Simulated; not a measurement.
# S4Sn2Tl2, r2SCAN: a self-consistent calculation at fixed positions

Program: an electronic-structure code (development build), plane waves with its own PAW datasets. The cell is a known structure type with other elements put in, then strained and with its atoms displaced. It was generated, and needn't be a real material.

## Input

Lengths are in Å, energies in eV and positions fractional. Keys for the starting density, mixing and convergence are left out.

```yaml
crystal:
  lattice:
    - [-3.912719, 3.876929, 3.336129]
    - [3.928104, -3.900685, 3.382116]
    - [4.006023, 3.99399, -3.364041]
  atoms:
    - { symbol: S, position: [0.67864, 0.166315, 0.825245] }
    - { symbol: S, position: [0.12684, 0.304843, 0.475782] }
    - { symbol: S, position: [0.288455, 0.805524, 0.183337] }
    - { symbol: S, position: [0.784132, 0.645959, 0.475053] }
    - { symbol: Sn, position: [0.269052, 0.272202, 0.004221] }
    - { symbol: Sn, position: [0.75461, 0.753165, 0.988116] }
    - { symbol: Tl, position: [0.720647, 0.218501, 0.449693] }
    - { symbol: Tl, position: [0.269358, 0.777734, 0.475159] }
kpoints:
  mp_grid: { grid: [4, 4, 3], shift: [0.5, 0.0, 0.5] }
magnetization:
  spin_polarized: false
scf:
  occupations: { method: gaussian, width: 0.0831 }
  lower_state_search: "off"
hamiltonian:
  pseudopotentials: { kind: paw }
  xc: r2scan
basis:
  ecutwfc: 500
```

## Result

- Free energy: -38614.7953 eV per cell, -4826.8494 eV per atom (its zero depends on the PAW datasets)
- Energy extrapolated to zero smearing: -38614.7902 eV per cell
- Valence electrons: 78
- k-points at the start of the run: 24
- Spin: not polarised

Electrons near each atom are the smooth valence density's integral over a sphere (radii in Å: S 1.32, Sn 1.40, Tl 1.40). The spheres may overlap, only waves up to 11 Å⁻¹ are summed, and the values aren't ionic charges.

| Atom | Electrons |
|---|---|
| S 1 | 5.25 |
| S 2 | 5.28 |
| S 3 | 5.79 |
| S 4 | 5.18 |
| Sn 5 | 11.91 |
| Sn 6 | 11.90 |
| Tl 7 | 11.47 |
| Tl 8 | 11.73 |

Long-wave Fourier components of the smooth valence density, as its integral over the cell times exp(-iG·r), in electrons:

| h k l | d, Å | Re | Im |
|---|---|---|---|
| 0 0 1 | 5.654 | -2.66 | -5.88 |
| 1 -1 0 | 5.522 | -2.13 | 0.23 |
| 0 1 0 | 5.138 | 1.91 | -0.23 |
| 0 1 -1 | 5.128 | -3.65 | -0.18 |
| 1 0 -1 | 5.115 | 3.57 | -0.02 |
| 1 0 0 | 5.091 | -2.94 | 0.90 |
| 1 -1 -1 | 3.966 | 30.0 | -4.05 |
| 1 -1 1 | 3.935 | 28.7 | 3.86 |
| 1 1 -1 | 3.359 | -19.6 | 9.00 |
| 0 1 1 | 3.158 | 2.80 | 0.39 |
| 1 0 -2 | 3.155 | 9.08 | 0.66 |
| 0 1 -2 | 3.150 | -7.14 | -0.65 |
| 1 0 1 | 3.139 | -6.46 | -0.66 |
| 1 -2 0 | 3.119 | -12.8 | 0.24 |

This state isn't known to be the ground state.
